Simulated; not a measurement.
# CrCaF6, LDA +U with spin-orbit coupling: a self-consistent calculation at fixed positions

Program: an electronic-structure code (development build), plane waves with its own PAW datasets. The cell is strained, with displaced atoms. It was generated, and needn't be a real material.

## Input

Lengths are in Å, energies in eV and positions fractional. Keys for the starting density, mixing and convergence are left out.

```yaml
crystal:
  lattice:
    - [2.77782, 4.793001, 0.006155]
    - [-2.764555, 4.785342, 0.020259]
    - [-0.016892, -3.179298, 4.845981]
  atoms:
    - { symbol: Cr, position: [0.980047, 0.012957, 0.991462], spin: 3, spin_axis: [0.05837, -0.3832, -0.92182] }
    - { symbol: Ca, position: [0.520915, 0.488135, 0.509875] }
    - { symbol: F, position: [0.223833, 0.637324, 0.759482] }
    - { symbol: F, position: [0.943724, 0.231351, 0.783336] }
    - { symbol: F, position: [0.624552, 0.916799, 0.748885] }
    - { symbol: F, position: [0.767683, 0.371654, 0.211071] }
    - { symbol: F, position: [0.07631, 0.798698, 0.233334] }
    - { symbol: F, position: [0.38592, 0.050677, 0.220686] }
kpoints:
  mp_grid: { grid: [4, 4, 4], shift: [0.5, 0.0, 0.0] }
magnetization:
  noncollinear: true
  spin_orbit: true
scf:
  occupations: { method: fermi_dirac }
hamiltonian:
  pseudopotentials: { kind: paw_fr }
  xc: lda
  hubbard:
    projectors: all-electron-ortho-atomic
    sites: [{ species: Cr, l: d, u: 3.82, j: 0.48 }]
total_charge: -1
basis:
  ecutwfc: 420
```

## Result

- Free energy: -9860.3259 eV per cell, -1232.5407 eV per atom (its zero depends on the PAW datasets)
- Energy extrapolated to zero smearing: -9860.3259 eV per cell
- Valence electrons: 67
- k-points at the start of the run: 64
- Spin: spinor wavefunctions
- Total spin moment of the cell: about (0.2, -1.1, -2.8) μB

Electrons near each atom are the smooth valence density's integral over a sphere (radii in Å: Cr 1.40, Ca 1.40, F 0.96). The spheres may overlap, only waves up to 11 Å⁻¹ are summed, and the values aren't ionic charges. The spin moments are the program's own, under a smooth weight round each atom that overlaps its neighbours', so an atom can show some of a neighbour's spin and they needn't add up to the total.

| Atom | Electrons | Spin moment (x, y, z), μB |
|---|---|---|
| Cr 1 | 13.73 | 0.15, -1.01, -2.42 |
| Ca 2 | 8.44 | 0.00, 0.00, 0.00 |
| F 3 | 6.68 | 0.01, -0.03, -0.08 |
| F 4 | 6.70 | 0.01, -0.05, -0.13 |
| F 5 | 6.69 | 0.01, -0.06, -0.13 |
| F 6 | 6.70 | 0.01, -0.07, -0.16 |
| F 7 | 6.68 | 0.01, -0.05, -0.13 |
| F 8 | 6.66 | 0.01, -0.03, -0.08 |

Eigenvalues of the Hubbard occupation matrices (spin and orbital together):

- Cr 1 3d: 0.08 0.08 0.09 0.20 0.20 0.26 0.27 0.98 0.98 0.98

Long-wave Fourier components of the smooth valence density, as its integral over the cell times exp(-iG·r), in electrons:

| h k l | d, Å | Re | Im |
|---|---|---|---|
| 0 0 1 | 4.855 | 9.07 | 1.24 |
| 0 1 0 | 4.561 | 9.63 | -0.23 |
| 1 0 0 | 4.559 | 7.95 | 1.91 |
| 1 1 -1 | 4.542 | 8.85 | -0.33 |
| 1 0 -1 | 4.012 | 19.7 | 0.02 |
| 1 1 0 | 4.012 | 20.8 | -1.88 |
| 0 1 -1 | 3.989 | 19.4 | -0.88 |
| 0 1 1 | 2.909 | 12.7 | -3.06 |
| 1 0 1 | 2.899 | 14.1 | 1.65 |
| 1 1 -2 | 2.891 | 12.1 | -0.25 |
| 1 -1 0 | 2.771 | -1.17 | 0.72 |
| 2 1 -1 | 2.770 | -2.76 | 1.76 |
| 1 2 -1 | 2.763 | 1.42 | 1.48 |
| 1 1 1 | 2.495 | 1.48 | -1.67 |

This state isn't known to be the ground state.
